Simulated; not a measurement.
# Zr4V8, a composed functional: a self-consistent calculation at fixed positions

Program: an electronic-structure code (development build), plane waves with its own PAW datasets. The cell is a known structure type with other elements put in, then strained and with its atoms displaced. It was generated, and needn't be a real material.

## Input

Lengths are in Å, energies in eV and positions fractional. Keys for the starting density, mixing and convergence are left out.

```yaml
crystal:
  lattice:
    - [5.127267, 0.076221, 0.084473]
    - [-2.497624, 4.353671, 0.04205]
    - [0.137973, 0.158966, 8.543461]
  atoms:
    - { symbol: Zr, position: [0.336816, 0.678319, 0.057383] }
    - { symbol: Zr, position: [0.673692, 0.332085, 0.557046] }
    - { symbol: Zr, position: [0.341366, 0.671648, 0.440421] }
    - { symbol: Zr, position: [0.673805, 0.335516, 0.942271] }
    - { symbol: V, position: [0.84235, 0.674257, 0.248536] }
    - { symbol: V, position: [0.177449, 0.81623, 0.750082] }
    - { symbol: V, position: [0.34816, 0.171048, 0.247901] }
    - { symbol: V, position: [0.187128, 0.345568, 0.753334] }
    - { symbol: V, position: [0.844143, 0.170075, 0.248705] }
    - { symbol: V, position: [0.671762, 0.842424, 0.747631] }
    - { symbol: V, position: [0.003745, 0.987756, 0.004697] }
    - { symbol: V, position: [0.025444, 0.027426, 0.502012] }
kpoints:
  mp_grid: { grid: [4, 4, 2], shift: [0.0, 0.0, 0.5] }
magnetization:
  spin_polarized: false
scf:
  occupations: { method: fermi_dirac }
  lower_state_search: "off"
hamiltonian:
  pseudopotentials: { kind: paw }
  xc: { exchange: r2scan, correlation: pbe }
basis:
  ecutwfc: 500
```

## Result

- Free energy: -40110.3287 eV per cell, -3342.5274 eV per atom (its zero depends on the PAW datasets)
- Energy extrapolated to zero smearing: -40110.0205 eV per cell
- Valence electrons: 152
- k-points at the start of the run: 16
- Spin: not polarised

Electrons near each atom are the smooth valence density's integral over a sphere (radii in Å: Zr 1.40, V 1.40). The spheres may overlap, only waves up to 11 Å⁻¹ are summed, and the values aren't ionic charges.

| Atom | Electrons |
|---|---|
| Zr 1 | 10.16 |
| Zr 2 | 10.14 |
| Zr 3 | 10.15 |
| Zr 4 | 10.15 |
| V 5 | 12.53 |
| V 6 | 12.52 |
| V 7 | 12.49 |
| V 8 | 12.52 |
| V 9 | 12.52 |
| V 10 | 12.47 |
| V 11 | 12.48 |
| V 12 | 12.44 |

Long-wave Fourier components of the smooth valence density, as its integral over the cell times exp(-iG·r), in electrons:

| h k l | d, Å | Re | Im |
|---|---|---|---|
| 0 0 1 | 8.536 | 0.49 | -0.35 |
| 1 0 0 | 4.482 | 13.2 | -2.17 |
| 0 1 0 | 4.388 | 13.7 | 0.08 |
| 1 -1 0 | 4.370 | 11.9 | 0.06 |
| 0 0 2 | 4.268 | -16.5 | -1.15 |
| 1 0 1 | 4.046 | 8.64 | -0.56 |
| 0 1 1 | 3.963 | -7.89 | 0.83 |
| 1 -1 1 | 3.904 | -8.99 | -2.72 |
| 1 0 -1 | 3.894 | -7.66 | 2.38 |
| 1 -1 -1 | 3.876 | 8.43 | -0.30 |
| 0 1 -1 | 3.845 | 8.04 | 3.81 |
| 1 0 2 | 3.165 | 0.83 | -1.02 |
| 0 1 2 | 3.118 | 0.79 | -2.65 |
| 1 -1 2 | 3.067 | -0.39 | -1.88 |

This state isn't known to be the ground state.
